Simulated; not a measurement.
# YbSi2Ni2, r2SCAN: a self-consistent calculation at fixed positions

Program: an electronic-structure code (development build), plane waves with its own PAW datasets. The cell is a known structure type with other elements put in, at an estimated volume. It was generated, and needn't be a real material.

## Input

Lengths are in Å, energies in eV and positions fractional. Keys for the starting density, mixing and convergence are left out.

```yaml
crystal:
  lattice:
    - [0.0, 3.991549, 0.0]
    - [3.991549, 0.0, 0.0]
    - [1.995774, 1.995774, -4.68455]
  atoms:
    - { symbol: Yb, position: [0.0, 0.0, 0.0] }
    - { symbol: Si, position: [0.3783, 0.3783, 0.2434] }
    - { symbol: Si, position: [0.6217, 0.6217, 0.7566] }
    - { symbol: Ni, position: [0.75, 0.25, 0.5] }
    - { symbol: Ni, position: [0.25, 0.75, 0.5] }
kpoints:
  mp_grid: { grid: [5, 5, 4], shift: [0.0, 0.0, 0.5] }
magnetization:
  spin_polarized: false
scf:
  occupations: { method: fermi_dirac }
  lower_state_search: standard
hamiltonian:
  pseudopotentials: { kind: paw }
  xc: r2scan
basis:
  ecutwfc: 500
```

## Result

- Free energy: -26778.3592 eV per cell, -5355.6718 eV per atom (its zero depends on the PAW datasets)
- Energy extrapolated to zero smearing: -26778.2621 eV per cell
- Valence electrons: 68
- k-points at the start of the run: 30
- Spin: not polarised

Electrons near each atom are the smooth valence density's integral over a sphere (radii in Å: Yb 1.40, Si 1.40, Ni 1.38). The spheres may overlap, only waves up to 11 Å⁻¹ are summed, and the values aren't ionic charges.

| Atom | Electrons |
|---|---|
| Yb 1 | 22.08 |
| Si 2 | 3.77 |
| Si 3 | 3.77 |
| Ni 4 | 17.96 |
| Ni 5 | 17.96 |

Long-wave Fourier components of the smooth valence density, as its integral over the cell times exp(-iG·r), in electrons:

| h k l | d, Å | Re | Im |
|---|---|---|---|
| 0 0 1 | 4.685 | -11.6 | 0.00 |
| 0 1 1 | 3.672 | 15.7 | 0.00 |
| 1 0 1 | 3.672 | 15.7 | 0.00 |
| 0 1 0 | 3.672 | 15.7 | 0.00 |
| 1 0 0 | 3.672 | 15.7 | 0.00 |
| 1 1 1 | 2.822 | -8.91 | 0.00 |
| 1 -1 0 | 2.822 | -8.91 | 0.00 |
| 0 1 2 | 2.460 | 15.0 | 0.00 |
| 1 0 2 | 2.460 | 15.0 | 0.00 |
| 0 1 -1 | 2.460 | 15.0 | 0.00 |
| 1 0 -1 | 2.460 | 15.0 | 0.00 |
| 1 1 0 | 2.418 | 38.3 | 0.00 |
| 1 1 2 | 2.418 | 38.3 | 0.00 |
| 1 -1 1 | 2.418 | 38.3 | 0.00 |

This state isn't known to be the ground state.
